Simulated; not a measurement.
# Se2CrK, a composed functional: a self-consistent calculation at fixed positions

Program: an electronic-structure code (development build), plane waves with its own PAW datasets. The cell is strained, with displaced atoms. It was generated, and needn't be a real material.

## Input

Lengths are in Å, energies in eV and positions fractional. Keys for the starting density, mixing and convergence are left out.

```yaml
crystal:
  lattice:
    - [0.005553, 3.805586, -0.096313]
    - [3.315578, -1.897984, -0.001021]
    - [-0.991332, 2.088493, -7.565213]
  atoms:
    - { symbol: Se, position: [0.67596, 0.631087, 0.20486] }
    - { symbol: Se, position: [0.180312, 0.230477, 0.837737] }
    - { symbol: Cr, position: [0.508794, 0.000628, 0.988068], spin: 3.0 }
    - { symbol: K, position: [0.012104, 0.555161, 0.48736] }
kpoints:
  mp_grid: { grid: [3, 3, 1], shift: [0, 0, 0] }
magnetization:
  spin_polarized: true
scf:
  occupations: { method: fermi_dirac, width: 0.0255 }
hamiltonian:
  pseudopotentials: { kind: paw }
  xc: { exchange: pbe, correlation: pbe, exx: { coeff: 0.389 } }
basis:
  ecutwfc: 420
```

## Result

The hybrid ran on the mesh above. Its free energy and density were then corrected to a 6×6×3 mesh, by adding the change that a PBE run showed between the two meshes.

- Free energy: -15862.5557 eV per cell, -3965.6389 eV per atom (its zero depends on the PAW datasets)
- Valence electrons: 55
- k-points at the start of the run: 5
- Spin: collinear
- Total spin moment of the cell: about 3.0 μB

Electrons near each atom are the smooth valence density's integral over a sphere (radii in Å: Se 1.40, Cr 1.40, K 1.40). The spheres may overlap, only waves up to 11 Å⁻¹ are summed, and the values aren't ionic charges. The spin moments are the program's own, from other spheres that don't overlap.

| Atom | Electrons | Spin moment, μB |
|---|---|---|
| Se 1 | 15.12 | -0.15 |
| Se 2 | 15.26 | -0.11 |
| Cr 3 | 13.11 | 2.95 |
| K 4 | 7.91 | -0.01 |

Long-wave Fourier components of the smooth valence density, as its integral over the cell times exp(-iG·r), in electrons:

| h k l | d, Å | Re | Im |
|---|---|---|---|
| 0 0 1 | 7.524 | 17.0 | -1.35 |
| 0 0 2 | 3.762 | 0.06 | 6.91 |
| 0 1 0 | 3.296 | -1.82 | -1.17 |
| 1 -1 1 | 3.275 | -1.95 | 1.34 |
| 1 0 0 | 3.240 | -4.60 | -0.03 |
| 1 0 1 | 3.219 | 4.70 | 6.32 |
| 0 1 -1 | 3.157 | -4.57 | -15.1 |
| 1 -1 0 | 3.140 | 6.94 | -0.57 |
| 0 1 1 | 2.897 | 29.0 | 4.07 |
| 1 -1 2 | 2.882 | -31.2 | 1.62 |
| 1 0 -1 | 2.780 | -29.3 | -8.63 |
| 1 0 2 | 2.742 | 11.0 | 2.40 |
| 0 1 -2 | 2.636 | -3.08 | -5.63 |
| 1 -1 -1 | 2.626 | 8.79 | 3.89 |

This state isn't known to be the ground state.
